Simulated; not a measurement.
# B2Ru3Y, r2SCAN: a self-consistent calculation at fixed positions

Program: an electronic-structure code (development build), plane waves with its own PAW datasets. The cell is a known structure type with other elements put in, at an estimated volume. It was generated, and needn't be a real material.

## Input

Lengths are in Å, energies in eV and positions fractional. Keys for the starting density, mixing and convergence are left out.

```yaml
crystal:
  lattice:
    - [2.760495, 4.781316, 0.0]
    - [-2.760495, 4.781316, 0.0]
    - [0.0, 0.0, 2.960945]
  atoms:
    - { symbol: B, position: [0.3333, 0.3334, 0.0] }
    - { symbol: B, position: [0.6666, 0.6667, 0.0] }
    - { symbol: Ru, position: [0.5, 0.5, 0.5] }
    - { symbol: Ru, position: [0.5, 0.0, 0.5] }
    - { symbol: Ru, position: [0.0, 0.5, 0.5] }
    - { symbol: "Y", position: [0.0, 0.0, 0.0] }
kpoints:
  mp_grid: { grid: [4, 4, 6], shift: [0.0, 0.0, 0.0] }
magnetization:
  spin_polarized: false
scf:
  occupations: { method: fermi_dirac }
  lower_state_search: "off"
hamiltonian:
  pseudopotentials: { kind: paw }
  xc: r2scan
basis:
  ecutwfc: 500
```

## Result

- Free energy: -21848.0378 eV per cell, -3641.3396 eV per atom (its zero depends on the PAW datasets)
- Energy extrapolated to zero smearing: -21847.9740 eV per cell
- Valence electrons: 65
- k-points at the start of the run: 28
- Spin: not polarised

Electrons near each atom are the smooth valence density's integral over a sphere (radii in Å: B 1.15, Ru 1.40, Y 1.40). The spheres may overlap, only waves up to 11 Å⁻¹ are summed, and the values aren't ionic charges.

| Atom | Electrons |
|---|---|
| B 1 | 3.21 |
| B 2 | 3.21 |
| Ru 3 | 15.57 |
| Ru 4 | 15.57 |
| Ru 5 | 15.57 |
| Y 6 | 8.96 |

Long-wave Fourier components of the smooth valence density, as its integral over the cell times exp(-iG·r), in electrons:

| h k l | d, Å | Re | Im |
|---|---|---|---|
| 0 1 0 | 4.781 | -7.32 | 0.00 |
| 1 0 0 | 4.781 | -7.32 | 0.00 |
| 1 1 0 | 4.781 | -7.32 | 0.00 |
| 0 0 1 | 2.961 | -20.8 | 0.00 |
| 1 -1 0 | 2.760 | -1.99 | 0.00 |
| 1 2 0 | 2.760 | -1.99 | 0.00 |
| 2 1 0 | 2.760 | -1.99 | 0.00 |
| 0 1 1 | 2.517 | 11.2 | 0.00 |
| 0 1 -1 | 2.517 | 11.2 | 0.00 |
| 1 0 1 | 2.517 | 11.2 | 0.00 |
| 1 0 -1 | 2.517 | 11.2 | 0.00 |
| 1 1 1 | 2.517 | 11.2 | 0.00 |
| 1 1 -1 | 2.517 | 11.2 | 0.00 |
| 0 2 0 | 2.391 | 25.4 | 0.00 |

This state isn't known to be the ground state.
